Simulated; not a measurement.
# CsSbAs6, r2SCAN: a self-consistent calculation at fixed positions

Program: an electronic-structure code (development build), plane waves with its own PAW datasets. The cell is disordered. It was generated, and needn't be a real material.

## Input

Lengths are in Å, energies in eV and positions fractional. Keys for the starting density, mixing and convergence are left out.

```yaml
crystal:
  lattice:
    - [5.424104, 0.808671, -1.919717]
    - [-0.363405, 5.967879, -0.533035]
    - [-0.168565, 0.030217, 7.568473]
  atoms:
    - { symbol: Cs, position: [0.370291, 0.77962, 0.941246] }
    - { symbol: Sb, position: [0.813358, 0.471959, 0.368949] }
    - { symbol: As, position: [0.67169, 0.917351, 0.499275] }
    - { symbol: As, position: [0.928629, 0.037909, 0.143584] }
    - { symbol: As, position: [0.588951, 0.293634, 0.71236] }
    - { symbol: As, position: [0.154878, 0.086734, 0.52403] }
    - { symbol: As, position: [0.324851, 0.592087, 0.405851] }
    - { symbol: As, position: [0.95828, 0.452087, 0.033769] }
kpoints:
  mp_grid: { grid: [4, 3, 3], shift: [0.0, 0.5, 0.0] }
magnetization:
  spin_polarized: false
scf:
  occupations: { method: fermi_dirac, width: 0.0121 }
  lower_state_search: "off"
hamiltonian:
  pseudopotentials: { kind: paw }
  xc: r2scan
basis:
  ecutwfc: 500
```

## Result

- Free energy: -41370.0461 eV per cell, -5171.2558 eV per atom (its zero depends on the PAW datasets)
- Energy extrapolated to zero smearing: -41370.0448 eV per cell
- Valence electrons: 114
- k-points at the start of the run: 19
- Spin: not polarised

Electrons near each atom are the smooth valence density's integral over a sphere (radii in Å: Cs 1.40, Sb 1.40, As 1.40). The spheres may overlap, only waves up to 11 Å⁻¹ are summed, and the values aren't ionic charges.

| Atom | Electrons |
|---|---|
| Cs 1 | 6.70 |
| Sb 2 | 12.90 |
| As 3 | 13.75 |
| As 4 | 13.74 |
| As 5 | 13.73 |
| As 6 | 13.73 |
| As 7 | 13.71 |
| As 8 | 13.77 |

Long-wave Fourier components of the smooth valence density, as its integral over the cell times exp(-iG·r), in electrons:

| h k l | d, Å | Re | Im |
|---|---|---|---|
| 0 0 1 | 7.082 | -22.4 | -13.2 |
| 0 1 0 | 5.959 | -2.87 | -8.73 |
| 1 0 0 | 5.421 | 9.09 | 12.0 |
| 1 0 -1 | 5.269 | 15.2 | 25.0 |
| 0 1 -1 | 4.671 | -17.1 | -7.53 |
| 0 1 1 | 4.456 | 2.50 | 3.81 |
| 1 1 -1 | 4.208 | 9.07 | -1.26 |
| 1 1 0 | 4.197 | 11.6 | -10.1 |
| 1 -1 0 | 3.845 | -5.71 | 8.42 |
| 1 -1 -1 | 3.730 | -30.0 | 1.87 |
| 1 0 1 | 3.729 | 19.7 | -16.9 |
| 1 0 -2 | 3.583 | 4.75 | 5.14 |
| 0 0 2 | 3.541 | 25.5 | -0.78 |
| 1 1 -2 | 3.226 | -26.6 | -13.3 |

This state isn't known to be the ground state.
